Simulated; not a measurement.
# PtGa2, r2SCAN: a self-consistent calculation at fixed positions

Program: an electronic-structure code (development build), plane waves with its own PAW datasets. The cell matches entry 9009033 of the Crystallography Open Database, at 0.983 times its volume per atom.

## Input

Lengths are in Å, energies in eV and positions fractional. Keys for the starting density, mixing and convergence are left out.

```yaml
crystal:
  lattice:
    - [0.0, 2.93882, 2.93882]
    - [2.93882, 0.0, 2.93882]
    - [2.93882, 2.93882, 0.0]
  atoms:
    - { symbol: Pt, position: [0.0, 0.0, 0.0] }
    - { symbol: Ga, position: [0.25, 0.25, 0.25] }
    - { symbol: Ga, position: [0.75, 0.75, 0.75] }
kpoints:
  mp_grid: { grid: [5, 5, 5], shift: [0.0, 0.0, 0.0] }
magnetization:
  spin_polarized: false
scf:
  occupations: { method: fermi_dirac }
  lower_state_search: "off"
hamiltonian:
  pseudopotentials: { kind: paw }
  xc: r2scan
basis:
  ecutwfc: 500
```

## Result

- Free energy: -20119.1802 eV per cell, -6706.3934 eV per atom (its zero depends on the PAW datasets)
- Energy extrapolated to zero smearing: -20119.1512 eV per cell
- Valence electrons: 44
- k-points at the start of the run: 10
- Spin: not polarised

Electrons near each atom are the smooth valence density's integral over a sphere (radii in Å: Pt 1.40, Ga 1.40). The spheres may overlap, only waves up to 11 Å⁻¹ are summed, and the values aren't ionic charges.

| Atom | Electrons |
|---|---|
| Pt 1 | 17.53 |
| Ga 2 | 12.27 |
| Ga 3 | 12.27 |

Long-wave Fourier components of the smooth valence density, as its integral over the cell times exp(-iG·r), in electrons:

| h k l | d, Å | Re | Im |
|---|---|---|---|
| 0 0 1 | 3.393 | 12.1 | 0.00 |
| 0 1 0 | 3.393 | 12.1 | 0.00 |
| 1 0 0 | 3.393 | 12.1 | 0.00 |
| 1 1 1 | 3.393 | 12.1 | 0.00 |
| 0 1 1 | 2.939 | -7.23 | 0.00 |
| 1 0 1 | 2.939 | -7.23 | 0.00 |
| 1 1 0 | 2.939 | -7.23 | 0.00 |
| 0 1 -1 | 2.078 | 21.0 | 0.00 |
| 1 0 -1 | 2.078 | 21.0 | 0.00 |
| 1 1 2 | 2.078 | 21.0 | 0.00 |
| 1 2 1 | 2.078 | 21.0 | 0.00 |
| 1 -1 0 | 2.078 | 21.0 | 0.00 |
| 2 1 1 | 2.078 | 21.0 | 0.00 |
| 0 1 2 | 1.772 | 4.96 | 0.00 |

This state isn't known to be the ground state.
